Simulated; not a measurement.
# In3Au3Sr3, PBE: a self-consistent calculation at fixed positions

Program: an electronic-structure code (development build), plane waves with its own PAW datasets. The cell is disordered. It was generated, and needn't be a real material.

## Input

Lengths are in Å, energies in eV and positions fractional. Keys for the starting density, mixing and convergence are left out.

```yaml
crystal:
  lattice:
    - [6.550706, 0.390207, 0.787762]
    - [-0.841221, 6.755802, 0.098742]
    - [-1.338883, -0.500624, 4.823755]
  atoms:
    - { symbol: In, position: [0.541134, 0.084774, 0.773007] }
    - { symbol: In, position: [0.826501, 0.959873, 0.447743] }
    - { symbol: In, position: [0.339674, 0.462716, 0.983778] }
    - { symbol: Au, position: [0.654111, 0.611168, 0.560572] }
    - { symbol: Sr, position: [0.922403, 0.616884, 0.101039] }
    - { symbol: Sr, position: [0.378579, 0.877651, 0.228364] }
    - { symbol: Sr, position: [0.998533, 0.145488, 0.990513] }
    - { symbol: Au, position: [0.31235, 0.331526, 0.470768] }
    - { symbol: Au, position: [0.650077, 0.280747, 0.256635] }
kpoints:
  mp_grid: { grid: [3, 3, 4], shift: [0.5, 0.5, 0.0] }
magnetization:
  spin_polarized: false
scf:
  occupations: { method: fermi_dirac }
  lower_state_search: "off"
hamiltonian:
  pseudopotentials: { kind: paw }
  xc: pbe
basis:
  ecutwfc: 420
```

## Result

- Free energy: -66873.4452 eV per cell, -7430.3828 eV per atom (its zero depends on the PAW datasets)
- Energy extrapolated to zero smearing: -66873.3723 eV per cell
- Valence electrons: 126
- k-points at the start of the run: 19
- Spin: not polarised

Electrons near each atom are the smooth valence density's integral over a sphere (radii in Å: In 1.40, Au 1.40, Sr 1.40). The spheres may overlap, only waves up to 11 Å⁻¹ are summed, and the values aren't ionic charges.

| Atom | Electrons |
|---|---|
| In 1 | 11.68 |
| In 2 | 11.74 |
| In 3 | 11.71 |
| Au 4 | 17.93 |
| Sr 5 | 8.17 |
| Sr 6 | 8.22 |
| Sr 7 | 8.25 |
| Au 8 | 18.01 |
| Au 9 | 18.12 |

Long-wave Fourier components of the smooth valence density, as its integral over the cell times exp(-iG·r), in electrons:

| h k l | d, Å | Re | Im |
|---|---|---|---|
| 0 1 0 | 6.782 | -10.2 | -21.7 |
| 1 0 0 | 6.513 | -28.5 | 13.8 |
| 0 0 1 | 4.960 | -15.1 | -15.6 |
| 1 -1 0 | 4.874 | 19.2 | -2.51 |
| 1 1 0 | 4.539 | -1.34 | 19.0 |
| 1 0 -1 | 4.289 | 9.74 | -9.29 |
| 0 1 -1 | 4.129 | 8.69 | -4.42 |
| 0 1 1 | 3.890 | -5.84 | 0.88 |
| 1 0 1 | 3.674 | 15.3 | -14.1 |
| 1 1 -1 | 3.636 | 4.22 | 12.9 |
| 1 -1 -1 | 3.613 | -16.6 | -6.75 |
| 0 2 0 | 3.391 | 1.73 | -1.51 |
| 1 -1 1 | 3.354 | -30.5 | 10.2 |
| 2 0 0 | 3.256 | -10.4 | 4.49 |

This state isn't known to be the ground state.
